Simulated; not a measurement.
# Os4Hf2, r2SCAN with spin-orbit coupling: a self-consistent calculation at fixed positions

Program: an electronic-structure code (development build), plane waves with its own PAW datasets. The cell is a known structure type with other elements put in, then strained and with its atoms displaced. It was generated, and needn't be a real material.

## Input

Lengths are in Å, energies in eV and positions fractional. Keys for the starting density, mixing and convergence are left out.

```yaml
crystal:
  lattice:
    - [0.033388, 3.509343, 3.515801]
    - [3.784236, -0.120339, 3.669528]
    - [3.590649, 3.469483, 0.073248]
  atoms:
    - { symbol: Os, position: [0.610321, 0.637507, 0.644764] }
    - { symbol: Os, position: [0.113075, 0.628797, 0.651772] }
    - { symbol: Os, position: [0.640443, 0.634643, 0.125471] }
    - { symbol: Os, position: [0.656692, 0.089037, 0.609782] }
    - { symbol: Hf, position: [0.989812, 0.974366, 0.018607] }
    - { symbol: Hf, position: [0.222601, 0.269522, 0.264864] }
kpoints:
  mp_grid: { grid: [5, 4, 5], shift: [0.5, 0.0, 0.5] }
magnetization:
  noncollinear: true
  spin_orbit: true
scf:
  occupations: { method: gaussian, width: 0.2454 }
hamiltonian:
  pseudopotentials: { kind: paw_fr }
  xc: r2scan
basis:
  ecutwfc: 500
```

## Result

- Free energy: -76907.5472 eV per cell, -12817.9245 eV per atom (its zero depends on the PAW datasets)
- Energy extrapolated to zero smearing: -76907.4913 eV per cell
- Valence electrons: 116
- k-points at the start of the run: 51
- Spin: spinor wavefunctions, with every site's spin moment under 0.01 μB

Electrons near each atom are the smooth valence density's integral over a sphere (radii in Å: Os 1.40, Hf 1.40). The spheres may overlap, only waves up to 11 Å⁻¹ are summed, and the values aren't ionic charges.

| Atom | Electrons |
|---|---|
| Os 1 | 15.56 |
| Os 2 | 15.62 |
| Os 3 | 15.61 |
| Os 4 | 15.52 |
| Hf 5 | 24.21 |
| Hf 6 | 24.16 |

Long-wave Fourier components of the smooth valence density, as its integral over the cell times exp(-iG·r), in electrons:

| h k l | d, Å | Re | Im |
|---|---|---|---|
| 0 1 0 | 4.324 | 4.30 | 2.99 |
| 1 1 1 | 4.136 | 4.65 | 6.82 |
| 1 0 0 | 4.086 | 10.1 | -0.34 |
| 0 0 1 | 4.030 | 3.83 | -5.02 |
| 0 1 1 | 3.663 | -6.61 | 4.94 |
| 1 1 0 | 3.550 | -2.83 | 3.52 |
| 1 0 1 | 3.546 | 0.64 | -2.65 |
| 1 2 1 | 2.632 | 31.1 | -2.49 |
| 1 -1 0 | 2.605 | 31.2 | 6.57 |
| 0 1 -1 | 2.535 | 30.0 | 4.64 |
| 1 1 2 | 2.494 | 29.8 | 0.24 |
| 2 1 1 | 2.484 | 29.4 | 2.54 |
| 1 0 -1 | 2.474 | 28.9 | 5.04 |
| 0 2 1 | 2.268 | 25.5 | 24.7 |

This state isn't known to be the ground state.
